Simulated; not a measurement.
# Ca4C6Li2H2, r2SCAN: a self-consistent calculation at fixed positions

Program: an electronic-structure code (development build), plane waves with its own PAW datasets. The cell matches entry 4103659 of the Crystallography Open Database, at 1.016 times its volume per atom.

## Input

Lengths are in Å, energies in eV and positions fractional. Keys for the starting density, mixing and convergence are left out.

```yaml
crystal:
  lattice:
    - [6.860006, 0.0, 0.0]
    - [0.0, 6.860006, 0.0]
    - [0.0, 0.0, 3.771817]
  atoms:
    - { symbol: Ca, position: [0.18142, 0.68142, 0.5] }
    - { symbol: Ca, position: [0.31858, 0.18142, 0.5] }
    - { symbol: Ca, position: [0.81858, 0.31858, 0.5] }
    - { symbol: Ca, position: [0.68142, 0.81858, 0.5] }
    - { symbol: C, position: [0.63735, 0.13735, 0.0] }
    - { symbol: C, position: [0.86265, 0.63735, 0.0] }
    - { symbol: C, position: [0.36265, 0.86265, 0.0] }
    - { symbol: C, position: [0.13735, 0.36265, 0.0] }
    - { symbol: C, position: [0.0, 0.5, 0.0] }
    - { symbol: C, position: [0.5, 0.0, 0.0] }
    - { symbol: Li, position: [0.0, 0.0, 0.0] }
    - { symbol: Li, position: [0.5, 0.5, 0.0] }
    - { symbol: H, position: [0.0, 0.0, 0.5] }
    - { symbol: H, position: [0.5, 0.5, 0.5] }
kpoints:
  mp_grid: { grid: [3, 3, 5], shift: [0.5, 0.5, 0.0] }
magnetization:
  spin_polarized: false
scf:
  occupations: { method: fermi_dirac }
  lower_state_search: "off"
hamiltonian:
  pseudopotentials: { kind: paw }
  xc: r2scan
basis:
  ecutwfc: 500
```

## Result

- Free energy: -9244.1214 eV per cell, -660.2944 eV per atom (its zero depends on the PAW datasets)
- Energy extrapolated to zero smearing: -9244.1214 eV per cell
- Valence electrons: 72
- k-points at the start of the run: 9
- Spin: not polarised

Electrons near each atom are the smooth valence density's integral over a sphere (radii in Å: Ca 1.40, C 1.06, Li 1.40, H 0.66). The spheres may overlap, only waves up to 11 Å⁻¹ are summed, and the values aren't ionic charges.

| Atom | Electrons |
|---|---|
| Ca 1 | 8.52 |
| Ca 2 | 8.52 |
| Ca 3 | 8.52 |
| Ca 4 | 8.52 |
| C 5 | 4.15 |
| C 6 | 4.15 |
| C 7 | 4.15 |
| C 8 | 4.15 |
| C 9 | 4.71 |
| C 10 | 4.71 |
| Li 11 | 2.77 |
| Li 12 | 2.77 |
| H 13 | 0.67 |
| H 14 | 0.67 |

Long-wave Fourier components of the smooth valence density, as its integral over the cell times exp(-iG·r), in electrons:

| h k l | d, Å | Re | Im |
|---|---|---|---|
| 1 1 0 | 4.851 | -10.8 | 0.00 |
| 1 -1 0 | 4.851 | -10.8 | 0.00 |
| 0 0 1 | 3.772 | -6.44 | 0.00 |
| 0 2 0 | 3.430 | -7.37 | 0.00 |
| 2 0 0 | 3.430 | -7.37 | 0.00 |
| 1 2 0 | 3.068 | -8.15 | 0.00 |
| 1 -2 0 | 3.068 | 8.15 | 0.00 |
| 2 1 0 | 3.068 | 8.15 | 0.00 |
| 2 -1 0 | 3.068 | -8.15 | 0.00 |
| 1 1 1 | 2.978 | -2.54 | 0.00 |
| 1 1 -1 | 2.978 | -2.54 | 0.00 |
| 1 -1 1 | 2.978 | -2.54 | 0.00 |
| 1 -1 -1 | 2.978 | -2.54 | 0.00 |
| 0 2 1 | 2.538 | 17.0 | 0.00 |

This state isn't known to be the ground state.
